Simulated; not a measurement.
# ErOs2B2, a composed functional: a self-consistent calculation at fixed positions

Program: an electronic-structure code (development build), plane waves with its own PAW datasets. The cell is a known structure type with other elements put in, at an estimated volume. It was generated, and needn't be a real material.

## Input

Lengths are in Å, energies in eV and positions fractional. Keys for the starting density, mixing and convergence are left out.

```yaml
crystal:
  lattice:
    - [0.0, 3.712784, 0.0]
    - [3.712784, 0.0, 0.0]
    - [1.856392, 1.856392, -4.650085]
  atoms:
    - { symbol: Er, position: [0.0, 0.0, 0.0] }
    - { symbol: Os, position: [0.75, 0.25, 0.5] }
    - { symbol: Os, position: [0.25, 0.75, 0.5] }
    - { symbol: B, position: [0.3745, 0.3745, 0.251] }
    - { symbol: B, position: [0.6255, 0.6255, 0.749] }
kpoints:
  mp_grid: { grid: [5, 5, 4], shift: [0.5, 0.5, 0.5] }
magnetization:
  spin_polarized: false
scf:
  occupations: { method: fermi_dirac, width: 0.1134 }
  lower_state_search: "off"
hamiltonian:
  pseudopotentials: { kind: paw }
  xc:
    exchange: { pbe: { weight: 1.0, kappa: 1.018, mu: 0.1933 } }
    correlation: pbesol
basis:
  ecutwfc: 420
```

## Result

- Free energy: -35110.9200 eV per cell, -7022.1840 eV per atom (its zero depends on the PAW datasets)
- Energy extrapolated to zero smearing: -35110.5913 eV per cell
- Valence electrons: 60
- k-points at the start of the run: 30
- Spin: not polarised

Electrons near each atom are the smooth valence density's integral over a sphere (radii in Å: Er 1.40, Os 1.40, B 1.15). The spheres may overlap, only waves up to 11 Å⁻¹ are summed, and the values aren't ionic charges.

| Atom | Electrons |
|---|---|
| Er 1 | 20.22 |
| Os 2 | 15.45 |
| Os 3 | 15.45 |
| B 4 | 3.12 |
| B 5 | 3.12 |

Long-wave Fourier components of the smooth valence density, as its integral over the cell times exp(-iG·r), in electrons:

| h k l | d, Å | Re | Im |
|---|---|---|---|
| 0 0 1 | 4.650 | -6.95 | 0.00 |
| 0 1 0 | 3.448 | 13.5 | 0.00 |
| 0 1 1 | 3.448 | 13.5 | 0.00 |
| 1 0 0 | 3.448 | 13.5 | 0.00 |
| 1 0 1 | 3.448 | 13.5 | 0.00 |
| 1 1 1 | 2.625 | -0.19 | 0.00 |
| 1 -1 0 | 2.625 | -0.19 | 0.00 |
| 0 1 -1 | 2.380 | 13.5 | 0.00 |
| 1 0 -1 | 2.380 | 13.5 | 0.00 |
| 0 1 2 | 2.380 | 13.5 | 0.00 |
| 1 0 2 | 2.380 | 13.5 | 0.00 |
| 0 0 2 | 2.325 | 23.3 | 0.00 |
| 1 1 0 | 2.286 | 24.5 | 0.00 |
| 1 1 2 | 2.286 | 24.5 | 0.00 |

This state isn't known to be the ground state.
